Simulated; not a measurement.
# Ce2Os2Si2, PBE: a self-consistent calculation at fixed positions

Program: an electronic-structure code (development build), plane waves with its own PAW datasets. The cell is a crystal's, with a point defect. It was generated, and needn't be a real material.

## Input

Lengths are in Å, energies in eV and positions fractional. Keys for the starting density, mixing and convergence are left out.

```yaml
crystal:
  lattice:
    - [3.897548, -0.0222, -0.013252]
    - [-0.0222, 4.060367, 0.015365]
    - [-0.022122, 0.02565, 6.738106]
  atoms:
    - { symbol: Ce, position: [0.257872, 0.236681, 0.68097] }
    - { symbol: Ce, position: [0.746168, 0.746797, 0.319458] }
    - { symbol: Os, position: [0.242363, 0.256044, 0.171667] }
    - { symbol: Si, position: [0.748846, 0.746845, 0.816142] }
    - { symbol: Si, position: [0.745642, 0.246177, 0.002915] }
    - { symbol: Os, position: [0.261654, 0.75141, 0.997581] }
kpoints:
  mp_grid: { grid: [5, 5, 3], shift: [0.0, 0.5, 0.0] }
magnetization:
  spin_polarized: false
scf:
  occupations: { method: fermi_dirac }
  lower_state_search: "off"
hamiltonian:
  pseudopotentials: { kind: paw }
  xc: pbe
basis:
  ecutwfc: 420
```

## Result

- Free energy: -37191.1259 eV per cell, -6198.5210 eV per atom (its zero depends on the PAW datasets)
- Energy extrapolated to zero smearing: -37190.9606 eV per cell
- Valence electrons: 64
- k-points at the start of the run: 38
- Spin: not polarised

Electrons near each atom are the smooth valence density's integral over a sphere (radii in Å: Ce 1.40, Os 1.40, Si 1.40). The spheres may overlap, only waves up to 11 Å⁻¹ are summed, and the values aren't ionic charges.

| Atom | Electrons |
|---|---|
| Ce 1 | 9.55 |
| Ce 2 | 9.59 |
| Os 3 | 15.70 |
| Si 4 | 4.22 |
| Si 5 | 4.46 |
| Os 6 | 15.75 |

Long-wave Fourier components of the smooth valence density, as its integral over the cell times exp(-iG·r), in electrons:

| h k l | d, Å | Re | Im |
|---|---|---|---|
| 0 0 1 | 6.738 | 17.1 | -9.47 |
| 0 1 0 | 4.060 | 0.12 | -0.02 |
| 1 0 0 | 3.897 | -0.84 | -18.8 |
| 0 1 1 | 3.489 | -0.66 | 5.44 |
| 0 1 -1 | 3.466 | 0.25 | 3.67 |
| 1 0 -1 | 3.383 | -0.27 | -12.3 |
| 0 0 2 | 3.369 | -2.37 | -7.01 |
| 1 0 1 | 3.364 | -0.54 | -13.4 |
| 1 -1 0 | 2.827 | 8.13 | 0.77 |
| 1 1 0 | 2.796 | -8.03 | -1.09 |
| 1 -1 -1 | 2.616 | -8.47 | 7.36 |
| 0 1 2 | 2.602 | -12.3 | 10.9 |
| 1 -1 1 | 2.598 | -6.33 | -5.31 |
| 0 1 -2 | 2.583 | 12.3 | 10.8 |

This state isn't known to be the ground state.
